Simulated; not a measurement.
# PtP, PBE: a self-consistent calculation at fixed positions

Program: an electronic-structure code (development build), plane waves with its own PAW datasets. The cell is a known structure type with other elements put in, at an estimated volume. It was generated, and needn't be a real material.

## Input

Lengths are in Å, energies in eV and positions fractional. Keys for the starting density, mixing and convergence are left out.

```yaml
crystal:
  lattice:
    - [0.0, 2.535093, 2.535093]
    - [2.535093, 0.0, 2.535093]
    - [2.535093, 2.535093, 0.0]
  atoms:
    - { symbol: Pt, position: [0.0, 0.0, 0.0] }
    - { symbol: P, position: [0.5, 0.5, 0.5] }
kpoints:
  mp_grid: { grid: [6, 6, 6], shift: [0.0, 0.0, 0.0] }
magnetization:
  spin_polarized: false
scf:
  occupations: { method: fermi_dirac }
  lower_state_search: "off"
hamiltonian:
  pseudopotentials: { kind: paw }
  xc: pbe
basis:
  ecutwfc: 420
```

## Result

- Free energy: -13279.0277 eV per cell, -6639.5138 eV per atom (its zero depends on the PAW datasets)
- Energy extrapolated to zero smearing: -13279.0062 eV per cell
- Valence electrons: 23
- k-points at the start of the run: 16
- Spin: not polarised

Electrons near each atom are the smooth valence density's integral over a sphere (radii in Å: Pt 1.40, P 1.39). The spheres may overlap, only waves up to 11 Å⁻¹ are summed, and the values aren't ionic charges.

| Atom | Electrons |
|---|---|
| Pt 1 | 17.06 |
| P 2 | 4.67 |

Long-wave Fourier components of the smooth valence density, as its integral over the cell times exp(-iG·r), in electrons:

| h k l | d, Å | Re | Im |
|---|---|---|---|
| 0 0 1 | 2.927 | 8.98 | 0.00 |
| 0 1 0 | 2.927 | 8.98 | 0.00 |
| 1 0 0 | 2.927 | 8.98 | 0.00 |
| 1 1 1 | 2.927 | 8.98 | 0.00 |
| 0 1 1 | 2.535 | 10.1 | 0.00 |
| 1 0 1 | 2.535 | 10.1 | 0.00 |
| 1 1 0 | 2.535 | 10.1 | 0.00 |
| 0 1 -1 | 1.793 | 5.21 | 0.00 |
| 1 0 -1 | 1.793 | 5.21 | 0.00 |
| 1 1 2 | 1.793 | 5.21 | 0.00 |
| 1 -1 0 | 1.793 | 5.21 | 0.00 |
| 1 2 1 | 1.793 | 5.21 | 0.00 |
| 2 1 1 | 1.793 | 5.21 | 0.00 |
| 0 1 2 | 1.529 | 3.67 | 0.00 |

This state isn't known to be the ground state.
